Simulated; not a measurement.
# LuO8V2K3Rh, r2SCAN: a self-consistent calculation at fixed positions

Program: an electronic-structure code (development build), plane waves with its own PAW datasets. The cell is a crystal's, with a point defect. It was generated, and needn't be a real material.

## Input

Lengths are in Å, energies in eV and positions fractional. Keys for the starting density, mixing and convergence are left out.

```yaml
crystal:
  lattice:
    - [6.013669, -0.168278, 0.097941]
    - [-3.152568, 5.318604, -0.19855]
    - [0.126763, -0.223548, 8.049229]
  atoms:
    - { symbol: Lu, position: [0.005584, 0.999411, 0.504951] }
    - { symbol: O, position: [0.698171, 0.344937, 0.036514] }
    - { symbol: O, position: [0.33101, 0.673515, 0.961661] }
    - { symbol: V, position: [0.66239, 0.328046, 0.257561], spin: 2.0 }
    - { symbol: V, position: [0.319847, 0.651651, 0.752008], spin: 2.0 }
    - { symbol: K, position: [0.001469, 0.993278, 0.997747] }
    - { symbol: O, position: [0.355473, 0.175477, 0.330823] }
    - { symbol: O, position: [0.843548, 0.172984, 0.338037] }
    - { symbol: O, position: [0.82957, 0.657588, 0.32902] }
    - { symbol: O, position: [0.151002, 0.336812, 0.677609] }
    - { symbol: O, position: [0.161725, 0.804472, 0.668464] }
    - { symbol: O, position: [0.65367, 0.833483, 0.664381] }
    - { symbol: K, position: [0.670172, 0.337254, 0.713084] }
    - { symbol: K, position: [0.334989, 0.668916, 0.296163] }
    - { symbol: Rh, position: [0.450272, 0.487193, 0.957169], spin: 1.0 }
kpoints:
  mp_grid: { grid: [4, 4, 3], shift: [0.0, 0.5, 0.5] }
magnetization:
  spin_polarized: true
scf:
  occupations: { method: fermi_dirac, width: 0.0423 }
hamiltonian:
  pseudopotentials: { kind: paw }
  xc: r2scan
total_charge: 1
basis:
  ecutwfc: 500
```

## Result

- Free energy: -36187.6775 eV per cell, -2412.5118 eV per atom (its zero depends on the PAW datasets)
- Energy extrapolated to zero smearing: -36187.6775 eV per cell
- Valence electrons: 142
- k-points at the start of the run: 24
- Spin: collinear
- Total spin moment of the cell: about 2.0 μB

Electrons near each atom are the smooth valence density's integral over a sphere (radii in Å: Lu 1.40, O 0.95, V 1.40, K 1.40, Rh 1.40). The spheres may overlap, only waves up to 11 Å⁻¹ are summed, and the values aren't ionic charges. The spin moments are the program's own, from other spheres that don't overlap.

| Atom | Electrons | Spin moment, μB |
|---|---|---|
| Lu 1 | 22.89 | 0.00 |
| O 2 | 5.64 | 0.04 |
| O 3 | 6.03 | 0.18 |
| V 4 | 13.86 | 0.01 |
| V 5 | 14.33 | 0.02 |
| K 6 | 7.83 | 0.01 |
| O 7 | 5.75 | 0.01 |
| O 8 | 5.59 | 0.01 |
| O 9 | 5.68 | 0.01 |
| O 10 | 5.74 | 0.04 |
| O 11 | 5.63 | 0.04 |
| O 12 | 5.65 | 0.02 |
| K 13 | 7.88 | 0.01 |
| K 14 | 7.83 | 0.01 |
| Rh 15 | 17.00 | 0.71 |

Long-wave Fourier components of the smooth valence density, as its integral over the cell times exp(-iG·r), in electrons:

| h k l | d, Å | Re | Im |
|---|---|---|---|
| 0 0 1 | 8.037 | -10.5 | 5.38 |
| 1 -1 0 | 5.333 | 21.7 | 3.20 |
| 0 1 0 | 5.222 | -6.04 | -0.94 |
| 1 0 0 | 5.087 | -1.31 | -4.58 |
| 1 -1 1 | 4.559 | -25.2 | 6.69 |
| 0 1 -1 | 4.493 | -15.8 | 3.78 |
| 1 -1 -1 | 4.336 | 11.8 | -0.02 |
| 1 0 -1 | 4.302 | -48.6 | -2.61 |
| 1 0 1 | 4.295 | -12.3 | -4.88 |
| 0 1 1 | 4.273 | -48.3 | -4.94 |
| 0 0 2 | 4.018 | -0.33 | 7.73 |
| 1 -1 2 | 3.297 | 37.9 | 6.34 |
| 0 1 -2 | 3.273 | 21.0 | 7.73 |
| 1 0 -2 | 3.156 | 17.7 | 5.29 |

This state isn't known to be the ground state.
